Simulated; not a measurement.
# CsF6Co, a composed functional: a self-consistent calculation at fixed positions

Program: an electronic-structure code (development build), plane waves with its own PAW datasets. The cell is a known structure type with other elements put in, at an estimated volume. It was generated, and needn't be a real material.

## Input

Lengths are in Å, energies in eV and positions fractional. Keys for the starting density, mixing and convergence are left out.

```yaml
crystal:
  lattice:
    - [5.170633, 0.0, 0.0]
    - [-0.495587, 5.146828, 0.0]
    - [-0.495587, -0.545594, 5.117829]
  atoms:
    - { symbol: Cs, position: [0.5, 0.5, 0.5] }
    - { symbol: F, position: [0.6789, 0.8036, 0.0813] }
    - { symbol: F, position: [0.0813, 0.6789, 0.8036] }
    - { symbol: F, position: [0.8036, 0.0813, 0.6789] }
    - { symbol: F, position: [0.3211, 0.1964, 0.9187] }
    - { symbol: F, position: [0.9187, 0.3211, 0.1964] }
    - { symbol: F, position: [0.1964, 0.9187, 0.3211] }
    - { symbol: Co, position: [0.0, 0.0, 0.0] }
kpoints:
  mp_grid: { grid: [4, 4, 4], shift: [0.5, 0.5, 0.5] }
magnetization:
  spin_polarized: false
scf:
  occupations: { method: fermi_dirac }
  lower_state_search: "off"
hamiltonian:
  pseudopotentials: { kind: paw }
  xc: { exchange: { rpbe: 0.58, pbe: 0.42 }, correlation: vwn5 }
total_charge: -1
basis:
  ecutwfc: 420
```

## Result

- Free energy: -15809.6457 eV per cell, -1976.2057 eV per atom (its zero depends on the PAW datasets)
- Energy extrapolated to zero smearing: -15809.5196 eV per cell
- Valence electrons: 69
- k-points at the start of the run: 12
- Spin: not polarised

Electrons near each atom are the smooth valence density's integral over a sphere (radii in Å: Cs 1.40, F 0.96, Co 1.39). The spheres may overlap, only waves up to 11 Å⁻¹ are summed, and the values aren't ionic charges.

| Atom | Electrons |
|---|---|
| Cs 1 | 6.74 |
| F 2 | 6.64 |
| F 3 | 6.64 |
| F 4 | 6.64 |
| F 5 | 6.64 |
| F 6 | 6.64 |
| F 7 | 6.64 |
| Co 8 | 16.83 |

Long-wave Fourier components of the smooth valence density, as its integral over the cell times exp(-iG·r), in electrons:

| h k l | d, Å | Re | Im |
|---|---|---|---|
| 0 0 1 | 5.118 | 18.9 | 0.00 |
| 0 1 0 | 5.118 | 18.9 | 0.00 |
| 1 0 0 | 5.118 | 18.9 | 0.00 |
| 0 1 -1 | 3.827 | 14.5 | 0.00 |
| 1 0 -1 | 3.827 | 14.5 | 0.00 |
| 1 -1 0 | 3.827 | 14.5 | 0.00 |
| 0 1 1 | 3.441 | 14.7 | 0.00 |
| 1 0 1 | 3.441 | 14.7 | 0.00 |
| 1 1 0 | 3.441 | 14.7 | 0.00 |
| 1 1 -1 | 3.065 | 13.9 | 0.00 |
| 1 -1 1 | 3.065 | 13.9 | 0.00 |
| 1 -1 -1 | 3.065 | 13.9 | 0.00 |
| 1 1 1 | 2.684 | -19.1 | 0.00 |
| 0 0 2 | 2.559 | 4.52 | 0.00 |

This state isn't known to be the ground state.
